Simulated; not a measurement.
# ZrRb2Cl6, a composed functional: a self-consistent calculation at fixed positions

Program: an electronic-structure code (development build), plane waves with its own PAW datasets. The cell is strained, with displaced atoms. It was generated, and needn't be a real material.

## Input

Lengths are in Å, energies in eV and positions fractional. Keys for the starting density, mixing and convergence are left out.

```yaml
crystal:
  lattice:
    - [-0.077695, 5.237131, 5.200633]
    - [5.010095, 0.037289, 5.085649]
    - [5.054332, 5.166384, -0.006949]
  atoms:
    - { symbol: Zr, position: [0.996536, 0.979121, 0.016599] }
    - { symbol: Rb, position: [0.266811, 0.248723, 0.227948] }
    - { symbol: Rb, position: [0.76373, 0.756471, 0.723829] }
    - { symbol: Cl, position: [0.764521, 0.212142, 0.239486] }
    - { symbol: Cl, position: [0.276116, 0.72735, 0.236708] }
    - { symbol: Cl, position: [0.232853, 0.773382, 0.769109] }
    - { symbol: Cl, position: [0.746159, 0.248723, 0.766956] }
    - { symbol: Cl, position: [0.239422, 0.233179, 0.770055] }
    - { symbol: Cl, position: [0.792787, 0.763055, 0.205705] }
kpoints:
  mp_grid: { grid: [3, 3, 3], shift: [0.5, 0.5, 0.0] }
magnetization:
  spin_polarized: false
scf:
  occupations: { method: fermi_dirac }
  lower_state_search: "off"
hamiltonian:
  pseudopotentials: { kind: paw }
  xc: { exchange: { pbe: 0.85, rpbe: 0.15 }, correlation: pbe }
basis:
  ecutwfc: 420
```

## Result

- Free energy: -17218.6289 eV per cell, -1913.1810 eV per atom (its zero depends on the PAW datasets)
- Energy extrapolated to zero smearing: -17218.6289 eV per cell
- Valence electrons: 72
- k-points at the start of the run: 14
- Spin: not polarised

Electrons near each atom are the smooth valence density's integral over a sphere (radii in Å: Zr 1.40, Rb 1.40, Cl 1.28). The spheres may overlap, only waves up to 11 Å⁻¹ are summed, and the values aren't ionic charges.

| Atom | Electrons |
|---|---|
| Zr 1 | 10.34 |
| Rb 2 | 7.44 |
| Rb 3 | 7.43 |
| Cl 4 | 6.31 |
| Cl 5 | 6.22 |
| Cl 6 | 6.32 |
| Cl 7 | 6.23 |
| Cl 8 | 6.24 |
| Cl 9 | 6.40 |

Long-wave Fourier components of the smooth valence density, as the integral over the cell of the density times exp(-iG·r), in electrons:

| h k l | d, Å | Re | Im |
|---|---|---|---|
| 1 0 0 | 6.028 | 11.5 | -0.02 |
| 0 0 1 | 5.920 | 13.9 | -0.73 |
| 1 1 1 | 5.907 | 13.2 | 0.40 |
| 0 1 0 | 5.851 | 12.3 | 1.16 |
| 1 0 1 | 5.182 | 6.99 | -1.05 |
| 1 1 0 | 5.145 | 7.47 | 4.48 |
| 0 1 1 | 5.070 | 7.40 | -0.05 |
| 2 1 1 | 3.690 | 8.74 | 1.95 |
| 1 0 -1 | 3.655 | 8.88 | -0.99 |
| 1 -1 0 | 3.635 | 8.83 | -0.98 |
| 0 1 -1 | 3.614 | 8.42 | 0.37 |
| 1 1 2 | 3.613 | 8.57 | 2.25 |
| 1 2 1 | 3.569 | 8.89 | 1.53 |
| 2 0 1 | 3.147 | 8.94 | -0.60 |

This state isn't known to be the ground state.
